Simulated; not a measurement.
# O2H2, r2SCAN: a self-consistent calculation at fixed positions

Program: an electronic-structure code (development build), plane waves with its own PAW datasets. The system is an isolated atom, molecule or cluster in a periodic box.

## Input

Lengths are in Å, energies in eV and positions fractional. Keys for the starting density, mixing and convergence are left out.

```yaml
crystal:
  lattice:
    - [13.256083, 0.0, 0.0]
    - [0.0, 12.809345, 0.0]
    - [0.0, 0.0, 14.08134]
  atoms:
    - { symbol: O, position: [0.5172998, 0.534052137, 0.469356628] }
    - { symbol: O, position: [0.450245163, 0.486525447, 0.519709634] }
    - { symbol: H, position: [0.549754837, 0.486987428, 0.423857888] }
    - { symbol: H, position: [0.489314196, 0.465947863, 0.576142112] }
kpoints:
  mp_grid: { grid: [1, 1, 1], shift: [0.0, 0.0, 0.0] }
magnetization:
  spin_polarized: false
scf:
  occupations: { method: fermi_dirac }
  lower_state_search: "off"
hamiltonian:
  pseudopotentials: { kind: paw }
  xc: r2scan
basis:
  ecutwfc: 500
```

## Result

- Free energy: -1164.6868 eV per cell, -291.1717 eV per atom (its zero depends on the PAW datasets)
- Energy extrapolated to zero smearing: -1164.6868 eV per cell
- Valence electrons: 14
- k-points at the start of the run: 1
- Spin: not polarised

Electrons near each atom are the smooth valence density's integral over a sphere (radii in Å: O 0.95, H 0.66). The spheres may overlap, only waves up to 11 Å⁻¹ are summed, and the values aren't ionic charges.

| Atom | Electrons |
|---|---|
| O 1 | 6.14 |
| O 2 | 6.12 |
| H 3 | 1.03 |
| H 4 | 1.03 |

Long-wave Fourier components of the smooth valence density, as its integral over the cell times exp(-iG·r), in electrons:

| h k l | d, Å | Re | Im |
|---|---|---|---|
| 0 0 1 | 14.081 | -13.4 | -0.42 |
| 1 0 0 | 13.256 | -13.3 | -1.07 |
| 0 1 0 | 12.809 | -13.5 | 0.61 |
| 1 0 1 | 9.652 | 13.3 | 1.50 |
| 1 0 -1 | 9.652 | 12.3 | 0.63 |
| 0 1 1 | 9.475 | 13.3 | -0.20 |
| 0 1 -1 | 9.475 | 12.6 | -0.99 |
| 1 1 0 | 9.211 | 12.6 | 0.44 |
| 1 -1 0 | 9.211 | 13.2 | 1.67 |
| 1 1 1 | 7.709 | -12.9 | -0.86 |
| 1 1 -1 | 7.709 | -11.3 | -0.04 |
| 1 -1 1 | 7.709 | -12.8 | -2.05 |
| 1 -1 -1 | 7.709 | -12.6 | -1.25 |
| 0 0 2 | 7.041 | 11.9 | 0.77 |

This state isn't known to be the ground state.
